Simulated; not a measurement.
# Ga2Au2Li4GeMn3, r2SCAN: a self-consistent calculation at fixed positions

Program: an electronic-structure code (development build), plane waves with its own PAW datasets. The cell is a stack of two films. It was generated, and needn't be a real material.

## Input

Lengths are in Å, energies in eV and positions fractional. Keys for the starting density, mixing and convergence are left out.

```yaml
crystal:
  lattice:
    - [4.166146, 0.000366, -0.055462]
    - [0.000366, 4.05895, -0.020087]
    - [-0.153043, -0.055428, 10.982984]
  atoms:
    - { symbol: Ga, position: [0.070408, 0.926497, 0.234926] }
    - { symbol: Ga, position: [0.583772, 0.432117, 0.543414] }
    - { symbol: Au, position: [0.067945, 0.420032, 0.074547] }
    - { symbol: Au, position: [0.57823, 0.9324, 0.391724] }
    - { symbol: Li, position: [0.583007, 0.429251, 0.233214] }
    - { symbol: Li, position: [0.074978, 0.932657, 0.550513] }
    - { symbol: Li, position: [0.588398, 0.936343, 0.073619] }
    - { symbol: Li, position: [0.081991, 0.427409, 0.396665] }
    - { symbol: Ge, position: [0.903398, 0.790185, 0.742471] }
    - { symbol: Mn, position: [0.404822, 0.275501, 0.737277] }
    - { symbol: Mn, position: [0.891799, 0.276711, 0.887482] }
    - { symbol: Mn, position: [0.397395, 0.770062, 0.887107] }
kpoints:
  mp_grid: { grid: [4, 5, 2], shift: [0.0, 0.5, 0.5] }
magnetization:
  spin_polarized: false
scf:
  occupations: { method: methfessel_paxton, width: 0.0117 }
  lower_state_search: "off"
hamiltonian:
  pseudopotentials: { kind: paw }
  xc: r2scan
basis:
  ecutwfc: 500
```

## Result

- Free energy: -50739.0830 eV per cell, -4228.2569 eV per atom (its zero depends on the PAW datasets)
- Energy extrapolated to zero smearing: -50739.0831 eV per cell
- Valence electrons: 135
- k-points at the start of the run: 20
- Spin: not polarised

Electrons near each atom are the smooth valence density's integral over a sphere (radii in Å: Ga 1.40, Au 1.40, Li 1.40, Ge 1.40, Mn 1.40). The spheres may overlap, only waves up to 11 Å⁻¹ are summed, and the values aren't ionic charges.

| Atom | Electrons |
|---|---|
| Ga 1 | 12.07 |
| Ga 2 | 12.12 |
| Au 3 | 18.04 |
| Au 4 | 18.02 |
| Li 5 | 2.89 |
| Li 6 | 2.94 |
| Li 7 | 2.90 |
| Li 8 | 2.89 |
| Ge 9 | 13.01 |
| Mn 10 | 14.36 |
| Mn 11 | 14.67 |
| Mn 12 | 14.32 |

Long-wave Fourier components of the smooth valence density, as its integral over the cell times exp(-iG·r), in electrons:

| h k l | d, Å | Re | Im |
|---|---|---|---|
| 0 0 1 | 10.980 | 9.35 | 13.1 |
| 0 0 2 | 5.490 | -7.90 | 16.1 |
| 1 0 0 | 4.165 | -0.19 | 1.74 |
| 0 1 0 | 4.059 | 0.81 | -1.86 |
| 1 0 -1 | 3.930 | 28.5 | -3.96 |
| 1 0 1 | 3.860 | 22.8 | -20.8 |
| 0 1 -1 | 3.819 | -16.1 | 5.76 |
| 0 1 1 | 3.795 | -4.27 | -15.7 |
| 0 0 3 | 3.660 | -9.89 | -11.0 |
| 1 0 -2 | 3.362 | -0.16 | 20.5 |
| 0 1 -2 | 3.279 | -6.66 | -26.4 |
| 1 0 2 | 3.275 | -15.4 | -9.46 |
| 0 1 2 | 3.248 | -27.2 | 11.2 |
| 1 -1 0 | 2.907 | -3.39 | 4.28 |

This state isn't known to be the ground state.
